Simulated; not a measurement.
# Ga2S4Al2, PBE: a self-consistent calculation at fixed positions

Program: an electronic-structure code (development build), plane waves with its own PAW datasets. The cell is a known structure type with other elements put in, then strained and with its atoms displaced. It was generated, and needn't be a real material.

## Input

Lengths are in Å, energies in eV and positions fractional. Keys for the starting density, mixing and convergence are left out.

```yaml
crystal:
  lattice:
    - [0.005964, -0.019139, 5.883707]
    - [3.764401, -3.787578, 2.957989]
    - [3.818737, 3.847878, -2.950322]
  atoms:
    - { symbol: Ga, position: [0.247917, 0.950711, 0.996206] }
    - { symbol: Ga, position: [0.799422, 0.947175, 0.023526] }
    - { symbol: S, position: [0.634799, 0.511341, 0.837715] }
    - { symbol: S, position: [0.185708, 0.185745, 0.505737] }
    - { symbol: S, position: [0.338221, 0.488138, 0.150247] }
    - { symbol: S, position: [0.833276, 0.847895, 0.465369] }
    - { symbol: Al, position: [0.79418, 0.45419, 0.50233] }
    - { symbol: Al, position: [0.255716, 0.519345, 0.550165] }
kpoints:
  mp_grid: { grid: [4, 4, 4], shift: [0.0, 0.0, 0.0] }
magnetization:
  spin_polarized: false
scf:
  occupations: { method: gaussian, width: 0.0332 }
  lower_state_search: "off"
hamiltonian:
  pseudopotentials: { kind: paw }
  xc: pbe
basis:
  ecutwfc: 420
```

## Result

- Free energy: -12253.6636 eV per cell, -1531.7079 eV per atom (its zero depends on the PAW datasets)
- Energy extrapolated to zero smearing: -12253.6636 eV per cell
- Valence electrons: 56
- k-points at the start of the run: 36
- Spin: not polarised

Electrons near each atom are the smooth valence density's integral over a sphere (radii in Å: Ga 1.40, S 1.32, Al 1.40). The spheres may overlap, only waves up to 11 Å⁻¹ are summed, and the values aren't ionic charges.

| Atom | Electrons |
|---|---|
| Ga 1 | 11.60 |
| Ga 2 | 11.60 |
| S 3 | 5.41 |
| S 4 | 5.51 |
| S 5 | 5.23 |
| S 6 | 5.34 |
| Al 7 | 2.27 |
| Al 8 | 2.72 |

Long-wave Fourier components of the smooth valence density, as its integral over the cell times exp(-iG·r), in electrons:

| h k l | d, Å | Re | Im |
|---|---|---|---|
| 0 0 1 | 5.416 | 15.0 | -1.50 |
| 0 1 0 | 5.331 | 13.2 | 6.28 |
| 1 1 -1 | 4.671 | 1.91 | -0.86 |
| 1 1 0 | 4.653 | 3.28 | 1.78 |
| 1 0 -1 | 4.644 | -0.98 | 0.78 |
| 1 0 0 | 4.641 | 2.51 | -1.32 |
| 0 1 -1 | 3.808 | 12.7 | 8.79 |
| 0 1 1 | 3.791 | 14.1 | 4.87 |
| 1 1 -2 | 2.966 | -7.41 | 0.44 |
| 1 0 -2 | 2.955 | 8.71 | -0.79 |
| 1 0 1 | 2.954 | -2.57 | -1.63 |
| 1 1 1 | 2.953 | 12.6 | 0.94 |
| 2 1 -1 | 2.942 | -8.13 | -2.32 |
| 1 2 -1 | 2.940 | 8.18 | -1.17 |

This state isn't known to be the ground state.
